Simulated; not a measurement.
# Cd4Si2Mg2S8, a composed functional: a self-consistent calculation at fixed positions

Program: an electronic-structure code (development build), plane waves with its own PAW datasets. The cell is a known structure type with other elements put in, then strained and with its atoms displaced. It was generated, and needn't be a real material.

## Input

Lengths are in Å, energies in eV and positions fractional. Keys for the starting density, mixing and convergence are left out.

```yaml
crystal:
  lattice:
    - [8.032422, 0.013319, 0.011288]
    - [0.011356, 6.854963, 0.010165]
    - [0.009222, 0.009741, 6.584488]
  atoms:
    - { symbol: Cd, position: [0.254953, 0.173138, 0.489429] }
    - { symbol: Cd, position: [0.251929, 0.807476, 0.984794] }
    - { symbol: Cd, position: [0.744324, 0.177687, 0.488719] }
    - { symbol: Cd, position: [0.753054, 0.819007, 0.996803] }
    - { symbol: Si, position: [0.997057, 0.330412, 0.999015] }
    - { symbol: Si, position: [0.509164, 0.688418, 0.503451] }
    - { symbol: Mg, position: [0.996264, 0.661684, 0.490257] }
    - { symbol: Mg, position: [0.50529, 0.343376, 0.005653] }
    - { symbol: S, position: [0.226647, 0.160442, 0.117465] }
    - { symbol: S, position: [0.267937, 0.845599, 0.618129] }
    - { symbol: S, position: [0.768457, 0.155285, 0.120984] }
    - { symbol: S, position: [0.732669, 0.822796, 0.621633] }
    - { symbol: S, position: [0.002009, 0.308882, 0.652238] }
    - { symbol: S, position: [0.497584, 0.681576, 0.153817] }
    - { symbol: S, position: [0.999304, 0.635926, 0.112767] }
    - { symbol: S, position: [0.492684, 0.364689, 0.605177] }
kpoints:
  mp_grid: { grid: [3, 3, 3], shift: [0.0, 0.5, 0.5] }
magnetization:
  spin_polarized: false
scf:
  occupations: { method: fermi_dirac }
  lower_state_search: "off"
hamiltonian:
  pseudopotentials: { kind: paw }
  xc: { exchange: rpbe, correlation: pbe }
basis:
  ecutwfc: 420
```

## Result

- Free energy: -45432.0447 eV per cell, -2839.5028 eV per atom (its zero depends on the PAW datasets)
- Energy extrapolated to zero smearing: -45431.9760 eV per cell
- Valence electrons: 156
- k-points at the start of the run: 14
- Spin: not polarised

Electrons near each atom are the smooth valence density's integral over a sphere (radii in Å: Cd 1.40, Si 1.40, Mg 1.40, S 1.32). The spheres may overlap, only waves up to 11 Å⁻¹ are summed, and the values aren't ionic charges.

| Atom | Electrons |
|---|---|
| Cd 1 | 18.92 |
| Cd 2 | 18.86 |
| Cd 3 | 18.82 |
| Cd 4 | 18.88 |
| Si 5 | 3.49 |
| Si 6 | 3.54 |
| Mg 7 | 8.85 |
| Mg 8 | 8.82 |
| S 9 | 5.43 |
| S 10 | 5.49 |
| S 11 | 5.48 |
| S 12 | 5.53 |
| S 13 | 5.47 |
| S 14 | 5.50 |
| S 15 | 5.53 |
| S 16 | 5.46 |

Long-wave Fourier components of the smooth valence density, as its integral over the cell times exp(-iG·r), in electrons:

| h k l | d, Å | Re | Im |
|---|---|---|---|
| 1 0 0 | 8.032 | -0.89 | 0.38 |
| 0 1 0 | 6.855 | 18.3 | 1.49 |
| 0 0 1 | 6.584 | -0.16 | -1.37 |
| 1 1 0 | 5.223 | 0.06 | 7.50 |
| 1 -1 0 | 5.206 | -0.18 | -7.31 |
| 1 0 1 | 5.099 | -5.74 | 0.31 |
| 1 0 -1 | 5.085 | -8.81 | 0.21 |
| 0 1 1 | 4.756 | -5.46 | 41.4 |
| 0 1 -1 | 4.742 | 0.71 | 41.1 |
| 1 1 1 | 4.100 | 8.45 | 1.70 |
| 1 -1 -1 | 4.085 | 5.16 | 3.17 |
| 1 1 -1 | 4.084 | 5.22 | -0.05 |
| 1 -1 1 | 4.083 | 4.91 | 2.37 |
| 2 0 0 | 4.016 | -42.8 | 0.77 |

This state isn't known to be the ground state.
